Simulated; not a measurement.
# Ag2, r2SCAN: a self-consistent calculation at fixed positions

Program: an electronic-structure code (development build), plane waves with its own PAW datasets. The cell is a known structure type with other elements put in, at an estimated volume. It was generated, and needn't be a real material.

## Input

Lengths are in Å, energies in eV and positions fractional. Keys for the starting density, mixing and convergence are left out.

```yaml
crystal:
  lattice:
    - [4.67259274, 0.73345257, 2.01923034]
    - [-1.62443794, 0.97574455, 2.06643951]
    - [0.05473519, -1.71308681, 2.00210024]
  atoms:
    - { symbol: Ag, position: [0.960902, 0.912741, 0.071295] }
    - { symbol: Ag, position: [0.523291, 0.519445, 0.992996] }
kpoints:
  mp_grid: { grid: [4, 7, 7], shift: [0.0, 0.0, 0.5] }
magnetization:
  spin_polarized: false
scf:
  occupations: { method: fermi_dirac }
  lower_state_search: "off"
hamiltonian:
  pseudopotentials: { kind: paw }
  xc: r2scan
basis:
  ecutwfc: 500
```

## Result

- Free energy: -15207.1131 eV per cell, -7603.5566 eV per atom (its zero depends on the PAW datasets)
- Energy extrapolated to zero smearing: -15207.1057 eV per cell
- Valence electrons: 38
- k-points at the start of the run: 99
- Spin: not polarised

Electrons near each atom are the smooth valence density's integral over a sphere (radii in Å: Ag 1.40). The spheres may overlap, only waves up to 11 Å⁻¹ are summed, and the values aren't ionic charges.

| Atom | Electrons |
|---|---|
| Ag 1 | 18.31 |
| Ag 2 | 18.31 |

Long-wave Fourier components of the smooth valence density, as its integral over the cell times exp(-iG·r), in electrons:

| h k l | d, Å | Re | Im |
|---|---|---|---|
| 1 0 0 | 4.809 | -0.31 | 6.24 |
| 1 -1 0 | 2.570 | 21.7 | -3.58 |
| 0 1 0 | 2.547 | -1.54 | 7.11 |
| 1 0 1 | 2.448 | -0.16 | -1.03 |
| 2 0 0 | 2.405 | 19.1 | 1.91 |
| 0 0 1 | 2.376 | 19.5 | -4.00 |
| 0 1 1 | 2.205 | -0.02 | 1.69 |
| 2 -1 0 | 2.062 | 0.12 | 1.03 |
| 1 1 1 | 2.036 | 16.4 | 1.00 |
| 2 0 1 | 2.029 | 16.8 | -1.73 |
| 1 1 0 | 2.028 | 14.2 | 3.81 |
| 1 -1 -1 | 1.974 | 16.3 | 0.63 |
| 1 0 -1 | 1.910 | -1.68 | 6.52 |
| 2 1 1 | 1.659 | -0.63 | 5.72 |

This state isn't known to be the ground state.
